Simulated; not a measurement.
# Cl8Si4Ba2, r2SCAN: a self-consistent calculation at fixed positions

Program: an electronic-structure code (development build), plane waves with its own PAW datasets. The cell is a known structure type with other elements put in, at an estimated volume. It was generated, and needn't be a real material.

## Input

Lengths are in Å, energies in eV and positions fractional. Keys for the starting density, mixing and convergence are left out.

```yaml
crystal:
  lattice:
    - [7.251959, 0.0, 0.0]
    - [3.625979, -8.564818, 0.0]
    - [2.353862, 0.0, -6.14452]
  atoms:
    - { symbol: Cl, position: [0.27856, 0.02848, 0.75774] }
    - { symbol: Cl, position: [0.30704, 0.97152, 0.25774] }
    - { symbol: Si, position: [0.8687, 0.7326, 0.6278] }
    - { symbol: Si, position: [0.6013, 0.2674, 0.1278] }
    - { symbol: Si, position: [0.4515, 0.0402, 0.9419] }
    - { symbol: Si, position: [0.4917, 0.9598, 0.4419] }
    - { symbol: Cl, position: [0.42618, 0.27344, 0.9512] }
    - { symbol: Cl, position: [0.69962, 0.72656, 0.4512] }
    - { symbol: Ba, position: [0.89504, 0.3074, 0.53438] }
    - { symbol: Ba, position: [0.20244, 0.6926, 0.03438] }
    - { symbol: Cl, position: [0.6853, 0.09604, 0.3305] }
    - { symbol: Cl, position: [0.78134, 0.90396, 0.8305] }
    - { symbol: Cl, position: [0.14694, 0.5682, 0.5744] }
    - { symbol: Cl, position: [0.71514, 0.4318, 0.0744] }
kpoints:
  mp_grid: { grid: [3, 2, 3], shift: [0.0, 0.0, 0.5] }
magnetization:
  spin_polarized: false
scf:
  occupations: { method: gaussian, width: 0.1039 }
  lower_state_search: "off"
hamiltonian:
  pseudopotentials: { kind: paw }
  xc: r2scan
basis:
  ecutwfc: 500
```

## Result

- Free energy: -23145.7906 eV per cell, -1653.2708 eV per atom (its zero depends on the PAW datasets)
- Energy extrapolated to zero smearing: -23145.7641 eV per cell
- Valence electrons: 92
- k-points at the start of the run: 10
- Spin: not polarised

Electrons near each atom are the smooth valence density's integral over a sphere (radii in Å: Cl 1.28, Si 1.40, Ba 1.40). The spheres may overlap, only waves up to 11 Å⁻¹ are summed, and the values aren't ionic charges.

| Atom | Electrons |
|---|---|
| Cl 1 | 6.52 |
| Cl 2 | 6.52 |
| Si 3 | 4.66 |
| Si 4 | 4.66 |
| Si 5 | 4.29 |
| Si 6 | 4.29 |
| Cl 7 | 6.55 |
| Cl 8 | 6.56 |
| Ba 9 | 7.30 |
| Ba 10 | 7.30 |
| Cl 11 | 6.55 |
| Cl 12 | 6.55 |
| Cl 13 | 6.42 |
| Cl 14 | 6.42 |

Long-wave Fourier components of the smooth valence density, as its integral over the cell times exp(-iG·r), in electrons:

| h k l | d, Å | Re | Im |
|---|---|---|---|
| 0 1 0 | 8.565 | 9.43 | 0.00 |
| 1 0 0 | 6.298 | -7.28 | 4.44 |
| 1 1 0 | 6.298 | -7.28 | 4.44 |
| 1 0 1 | 5.383 | -7.09 | -0.54 |
| 1 1 1 | 5.383 | 7.08 | 0.54 |
| 0 1 1 | 4.993 | -2.85 | -4.59 |
| 0 1 -1 | 4.993 | 2.85 | -4.59 |
| 1 -1 0 | 4.365 | -14.4 | -9.93 |
| 1 2 0 | 4.365 | -14.4 | -9.94 |
| 0 2 0 | 4.282 | 1.10 | 0.00 |
| 1 -1 1 | 4.024 | 0.59 | -5.26 |
| 1 2 1 | 4.024 | -0.59 | 5.26 |
| 1 0 -1 | 3.810 | -12.2 | -12.9 |
| 1 1 -1 | 3.810 | 12.2 | 12.9 |

This state isn't known to be the ground state.
